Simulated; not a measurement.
# Na15F16, r2SCAN: a self-consistent calculation at fixed positions

Program: an electronic-structure code (development build), plane waves with its own PAW datasets. The cell is a crystal's, with a point defect. It was generated, and needn't be a real material.

## Input

Lengths are in Å, energies in eV and positions fractional. Keys for the starting density, mixing and convergence are left out.

```yaml
crystal:
  lattice:
    - [-4.60199403, 4.60199403, 4.60199403]
    - [4.60199403, -4.60199403, 4.60199403]
    - [4.60199403, 4.60199403, -4.60199403]
  atoms:
    - { symbol: Na, position: [0.0, 0.25, 0.75] }
    - { symbol: Na, position: [0.0, 0.5, 0.5] }
    - { symbol: Na, position: [0.0, 0.75, 0.25] }
    - { symbol: Na, position: [0.25, 0.0, 0.75] }
    - { symbol: Na, position: [0.25, 0.25, 0.5] }
    - { symbol: Na, position: [0.25, 0.5, 0.25] }
    - { symbol: Na, position: [0.25, 0.75, 0.0] }
    - { symbol: Na, position: [0.5, 0.0, 0.5] }
    - { symbol: Na, position: [0.5, 0.25, 0.25] }
    - { symbol: Na, position: [0.5, 0.5, 0.0] }
    - { symbol: Na, position: [0.5, 0.75, 0.75] }
    - { symbol: Na, position: [0.75, 0.0, 0.25] }
    - { symbol: Na, position: [0.75, 0.25, 0.0] }
    - { symbol: Na, position: [0.75, 0.5, 0.75] }
    - { symbol: Na, position: [0.75, 0.75, 0.5] }
    - { symbol: F, position: [0.5, 0.5, 0.5] }
    - { symbol: F, position: [0.5, 0.75, 0.25] }
    - { symbol: F, position: [0.5, 0.0, 0.0] }
    - { symbol: F, position: [0.5, 0.25, 0.75] }
    - { symbol: F, position: [0.75, 0.5, 0.25] }
    - { symbol: F, position: [0.75, 0.75, 0.0], spin: 0.1667 }
    - { symbol: F, position: [0.75, 0.0, 0.75], spin: 0.1667 }
    - { symbol: F, position: [0.75, 0.25, 0.5] }
    - { symbol: F, position: [0.0, 0.5, 0.0] }
    - { symbol: F, position: [0.0, 0.75, 0.75], spin: 0.1667 }
    - { symbol: F, position: [0.0, 0.0, 0.5] }
    - { symbol: F, position: [0.0, 0.25, 0.25], spin: 0.1667 }
    - { symbol: F, position: [0.25, 0.5, 0.75] }
    - { symbol: F, position: [0.25, 0.75, 0.5] }
    - { symbol: F, position: [0.25, 0.0, 0.25], spin: 0.1667 }
    - { symbol: F, position: [0.25, 0.25, 0.0], spin: 0.1667 }
kpoints:
  mp_grid: { grid: [3, 3, 3], shift: [0.0, 0.0, 0.0] }
magnetization:
  spin_polarized: true
scf:
  occupations: { method: gaussian, width: 0.0134 }
hamiltonian:
  pseudopotentials: { kind: paw }
  xc: r2scan
basis:
  ecutwfc: 500
```

## Result

- Free energy: -35326.2002 eV per cell, -1139.5548 eV per atom (its zero depends on the PAW datasets)
- Energy extrapolated to zero smearing: -35326.1990 eV per cell
- Valence electrons: 247
- k-points at the start of the run: 4
- Spin: collinear

Electrons near each atom are the smooth valence density's integral over a sphere (radii in Å: Na 1.40, F 0.96). The spheres may overlap, only waves up to 11 Å⁻¹ are summed, and the values aren't ionic charges. The spin moments are the program's own, from other spheres that don't overlap.

| Atom | Electrons | Spin moment, μB |
|---|---|---|
| Na 1 | 8.46 | 0.00 |
| Na 2 | 8.46 | 0.00 |
| Na 3 | 8.46 | 0.00 |
| Na 4 | 8.46 | 0.00 |
| Na 5 | 8.46 | 0.00 |
| Na 6 | 8.46 | 0.00 |
| Na 7 | 8.46 | 0.00 |
| Na 8 | 8.46 | 0.00 |
| Na 9 | 8.46 | 0.00 |
| Na 10 | 8.46 | 0.00 |
| Na 11 | 8.46 | 0.00 |
| Na 12 | 8.46 | 0.00 |
| Na 13 | 8.46 | 0.00 |
| Na 14 | 8.46 | 0.00 |
| Na 15 | 8.46 | 0.00 |
| F 16 | 6.75 | 0.00 |
| F 17 | 6.75 | 0.02 |
| F 18 | 6.75 | 0.00 |
| F 19 | 6.75 | 0.02 |
| F 20 | 6.75 | 0.02 |
| F 21 | 6.68 | 0.15 |
| F 22 | 6.68 | 0.15 |
| F 23 | 6.75 | 0.02 |
| F 24 | 6.75 | 0.00 |
| F 25 | 6.68 | 0.15 |
| F 26 | 6.75 | 0.00 |
| F 27 | 6.68 | 0.15 |
| F 28 | 6.75 | 0.02 |
| F 29 | 6.75 | 0.02 |
| F 30 | 6.68 | 0.15 |
| F 31 | 6.68 | 0.15 |

Long-wave Fourier components of the smooth valence density, as its integral over the cell times exp(-iG·r), in electrons:

| h k l | d, Å | Re | Im |
|---|---|---|---|
| 0 0 1 | 6.508 | -8.13 | 0.00 |
| 0 1 0 | 6.508 | -8.13 | 0.00 |
| 0 1 -1 | 6.508 | -8.13 | 0.00 |
| 1 0 0 | 6.508 | -8.13 | 0.00 |
| 1 0 -1 | 6.508 | -8.13 | 0.00 |
| 1 -1 0 | 6.508 | -8.13 | 0.00 |
| 1 1 -1 | 4.602 | -7.72 | 0.00 |
| 1 -1 1 | 4.602 | -7.72 | 0.00 |
| 1 -1 -1 | 4.602 | -7.72 | 0.00 |
| 0 1 1 | 3.757 | -7.13 | 0.00 |
| 0 1 -2 | 3.757 | -7.13 | 0.00 |
| 0 2 -1 | 3.757 | -7.13 | 0.00 |
| 1 0 1 | 3.757 | -7.13 | 0.00 |
| 1 0 -2 | 3.757 | -7.13 | 0.00 |

This state isn't known to be the ground state.
